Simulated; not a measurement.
# SnLuPd2, a composed functional: a self-consistent calculation at fixed positions

Program: an electronic-structure code (development build), plane waves with its own PAW datasets. The cell is strained, with displaced atoms. It was generated, and needn't be a real material.

## Input

Lengths are in Å, energies in eV and positions fractional. Keys for the starting density, mixing and convergence are left out.

```yaml
crystal:
  lattice:
    - [-0.02704, 3.286315, 3.368299]
    - [3.248354, -0.01671, 3.357969]
    - [3.284938, 3.312569, -0.053294]
  atoms:
    - { symbol: Sn, position: [0.504998, 0.497326, 0.493403] }
    - { symbol: Lu, position: [0.001418, 0.007289, 0.004001] }
    - { symbol: Pd, position: [0.249349, 0.260804, 0.251322] }
    - { symbol: Pd, position: [0.755493, 0.737656, 0.742219] }
kpoints:
  mp_grid: { grid: [3, 3, 3], shift: [0, 0, 0] }
magnetization:
  spin_polarized: false
scf:
  occupations: { method: fermi_dirac }
hamiltonian:
  pseudopotentials: { kind: paw }
  xc:
    exchange: pbe
    correlation: pbe
    exx: [{ coeff: 0.364, omega: 0.963 }, { coeff: 0.068 }]
basis:
  ecutwfc: 420
```

## Result

The hybrid ran on the mesh above. Its free energy and density were then corrected to a 5×5×5 mesh, by adding the change that a PBE run showed between the two meshes.

- Free energy: -34717.4948 eV per cell, -8679.3737 eV per atom (its zero depends on the PAW datasets)
- Valence electrons: 75
- k-points at the start of the run: 14
- Spin: not polarised

Electrons near each atom are the smooth valence density's integral over a sphere (radii in Å: Sn 1.40, Lu 1.40, Pd 1.40). The spheres may overlap, only waves up to 11 Å⁻¹ are summed, and the values aren't ionic charges.

| Atom | Electrons |
|---|---|
| Sn 1 | 12.34 |
| Lu 2 | 22.95 |
| Pd 3 | 17.43 |
| Pd 4 | 17.43 |

Long-wave Fourier components of the smooth valence density, as its integral over the cell times exp(-iG·r), in electrons:

| h k l | d, Å | Re | Im |
|---|---|---|---|
| 0 0 1 | 3.884 | 8.85 | -0.92 |
| 1 0 0 | 3.843 | 10.2 | 0.13 |
| 0 1 0 | 3.827 | 7.60 | -1.06 |
| 1 1 1 | 3.803 | 11.8 | -1.79 |
| 1 1 0 | 3.389 | 1.78 | -0.88 |
| 1 0 1 | 3.308 | 1.77 | -0.66 |
| 0 1 1 | 3.280 | 1.85 | -1.40 |
| 0 1 -1 | 2.382 | 39.8 | -0.75 |
| 1 0 -1 | 2.380 | 39.7 | -0.89 |
| 2 1 1 | 2.352 | 39.2 | -1.41 |
| 1 2 1 | 2.335 | 38.7 | -1.26 |
| 1 1 2 | 2.332 | 38.8 | -0.53 |
| 1 -1 0 | 2.326 | 38.7 | -0.14 |
| 1 1 -1 | 2.052 | 7.10 | -0.07 |

This state isn't known to be the ground state.
